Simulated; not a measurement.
# Ce6Si8Cl2, r2SCAN: a self-consistent calculation at fixed positions

Program: an electronic-structure code (development build), plane waves with its own PAW datasets. The cell is a known structure type with other elements put in, at an estimated volume. It was generated, and needn't be a real material.

## Input

Lengths are in Å, energies in eV and positions fractional. Keys for the starting density, mixing and convergence are left out.

```yaml
crystal:
  lattice:
    - [-4.019124, 4.019124, 5.572485]
    - [4.019124, -4.019124, 5.572485]
    - [4.019124, 4.019124, -5.572485]
  atoms:
    - { symbol: Ce, position: [0.25, 0.25, 0.0] }
    - { symbol: Ce, position: [0.75, 0.75, 0.0] }
    - { symbol: Ce, position: [0.66103, 0.83897, 0.5] }
    - { symbol: Ce, position: [0.83897, 0.33897, 0.17794] }
    - { symbol: Ce, position: [0.33897, 0.16103, 0.5] }
    - { symbol: Ce, position: [0.16103, 0.66103, 0.82206] }
    - { symbol: Si, position: [0.34241, 0.55607, 0.5] }
    - { symbol: Si, position: [0.55607, 0.05607, 0.21366] }
    - { symbol: Si, position: [0.05607, 0.84241, 0.5] }
    - { symbol: Si, position: [0.84241, 0.34241, 0.78634] }
    - { symbol: Si, position: [0.15759, 0.65759, 0.21366] }
    - { symbol: Si, position: [0.94393, 0.15759, 0.5] }
    - { symbol: Si, position: [0.44393, 0.94393, 0.78634] }
    - { symbol: Si, position: [0.65759, 0.44393, 0.5] }
    - { symbol: Cl, position: [0.0, 0.0, 0.0] }
    - { symbol: Cl, position: [0.5, 0.5, 0.0] }
kpoints:
  mp_grid: { grid: [3, 3, 3], shift: [0.0, 0.0, 0.0] }
magnetization:
  spin_polarized: false
scf:
  occupations: { method: fermi_dirac, width: 0.022 }
  lower_state_search: standard
hamiltonian:
  pseudopotentials: { kind: paw }
  xc: r2scan
basis:
  ecutwfc: 500
```

## Result

- Free energy: -46831.2286 eV per cell, -2926.9518 eV per atom (its zero depends on the PAW datasets)
- Energy extrapolated to zero smearing: -46831.2081 eV per cell
- Valence electrons: 118
- k-points at the start of the run: 6
- Spin: not polarised

Electrons near each atom are the smooth valence density's integral over a sphere (radii in Å: Ce 1.40, Si 1.40, Cl 1.28). The spheres may overlap, only waves up to 11 Å⁻¹ are summed, and the values aren't ionic charges.

| Atom | Electrons |
|---|---|
| Ce 1 | 9.37 |
| Ce 2 | 9.37 |
| Ce 3 | 9.27 |
| Ce 4 | 9.27 |
| Ce 5 | 9.27 |
| Ce 6 | 9.27 |
| Si 7 | 3.27 |
| Si 8 | 3.27 |
| Si 9 | 3.27 |
| Si 10 | 3.27 |
| Si 11 | 3.27 |
| Si 12 | 3.27 |
| Si 13 | 3.27 |
| Si 14 | 3.27 |
| Cl 15 | 6.35 |
| Cl 16 | 6.35 |

Long-wave Fourier components of the smooth valence density, as its integral over the cell times exp(-iG·r), in electrons:

| h k l | d, Å | Re | Im |
|---|---|---|---|
| 1 -1 0 | 5.684 | 10.3 | 0.00 |
| 0 0 1 | 5.684 | 10.3 | 0.00 |
| 1 1 -1 | 5.572 | 10.7 | 0.00 |
| 1 -1 1 | 4.019 | 7.38 | 0.00 |
| 1 -1 -1 | 4.019 | 7.38 | 0.00 |
| 0 2 -1 | 3.979 | -6.89 | 0.00 |
| 1 1 0 | 3.979 | -6.89 | 0.00 |
| 1 1 -2 | 3.979 | -6.89 | 0.00 |
| 2 0 -1 | 3.979 | -6.89 | 0.00 |
| 1 -2 0 | 3.421 | 13.9 | 0.00 |
| 0 1 1 | 3.421 | -13.9 | 0.00 |
| 0 1 -2 | 3.421 | 13.9 | 0.00 |
| 1 0 1 | 3.421 | 13.9 | 0.00 |
| 1 0 -2 | 3.421 | -13.9 | 0.00 |

This state isn't known to be the ground state.
